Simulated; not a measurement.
# Rb4BrCl3, a composed functional: a self-consistent calculation at fixed positions

Program: an electronic-structure code (development build), plane waves with its own PAW datasets. The cell is a crystal's, with a point defect. It was generated, and needn't be a real material.

## Input

Lengths are in Å, energies in eV and positions fractional. Keys for the starting density, mixing and convergence are left out.

```yaml
crystal:
  lattice:
    - [-3.261395, 2.964576, 6.698641]
    - [3.245449, -3.620917, 7.018838]
    - [3.281783, 3.321108, -0.168072]
  atoms:
    - { symbol: Rb, position: [0.024063, 0.001823, 0.956142] }
    - { symbol: Rb, position: [0.007489, 0.498016, 0.49734] }
    - { symbol: Rb, position: [0.489729, 0.017417, 0.501661] }
    - { symbol: Rb, position: [0.511762, 0.481799, 0.982608] }
    - { symbol: Br, position: [0.255584, 0.236265, 0.999739] }
    - { symbol: Cl, position: [0.221816, 0.766419, 0.489507] }
    - { symbol: Cl, position: [0.750464, 0.255076, 0.477298] }
    - { symbol: Cl, position: [0.766321, 0.734027, 0.032587] }
kpoints:
  mp_grid: { grid: [3, 3, 4], shift: [0.0, 0.0, 0.0] }
magnetization:
  spin_polarized: false
scf:
  occupations: { method: fermi_dirac }
  lower_state_search: "off"
hamiltonian:
  pseudopotentials: { kind: paw }
  xc: { exchange: r2scan, correlation: pbesol }
basis:
  ecutwfc: 500
```

## Result

- Free energy: -19214.4642 eV per cell, -2401.8080 eV per atom (its zero depends on the PAW datasets)
- Energy extrapolated to zero smearing: -19214.4642 eV per cell
- Valence electrons: 64
- k-points at the start of the run: 19
- Spin: not polarised

Electrons near each atom are the smooth valence density's integral over a sphere (radii in Å: Rb 1.40, Br 1.40, Cl 1.28). The spheres may overlap, only waves up to 11 Å⁻¹ are summed, and the values aren't ionic charges.

| Atom | Electrons |
|---|---|
| Rb 1 | 7.49 |
| Rb 2 | 7.48 |
| Rb 3 | 7.48 |
| Rb 4 | 7.47 |
| Br 5 | 6.20 |
| Cl 6 | 6.26 |
| Cl 7 | 6.25 |
| Cl 8 | 6.24 |

Long-wave Fourier components of the smooth valence density, as its integral over the cell times exp(-iG·r), in electrons:

| h k l | d, Å | Re | Im |
|---|---|---|---|
| 0 1 0 | 7.905 | 0.37 | -1.71 |
| 1 0 0 | 7.429 | 1.59 | -1.11 |
| 1 1 0 | 6.834 | 0.14 | -0.37 |
| 0 0 1 | 4.660 | -0.74 | 0.06 |
| 1 -1 0 | 4.621 | -0.42 | -6.12 |
| 1 2 0 | 4.199 | -0.26 | -1.63 |
| 0 1 -1 | 4.101 | -1.30 | -0.81 |
| 1 0 -1 | 4.005 | -2.36 | 0.00 |
| 1 1 -1 | 3.982 | 2.72 | -3.60 |
| 2 1 0 | 3.982 | 0.58 | -1.31 |
| 0 2 0 | 3.953 | 3.10 | -0.35 |
| 0 1 1 | 3.933 | 0.16 | 1.52 |
| 1 0 1 | 3.893 | 0.80 | 1.16 |
| 1 1 1 | 3.731 | 3.24 | 0.59 |

This state isn't known to be the ground state.
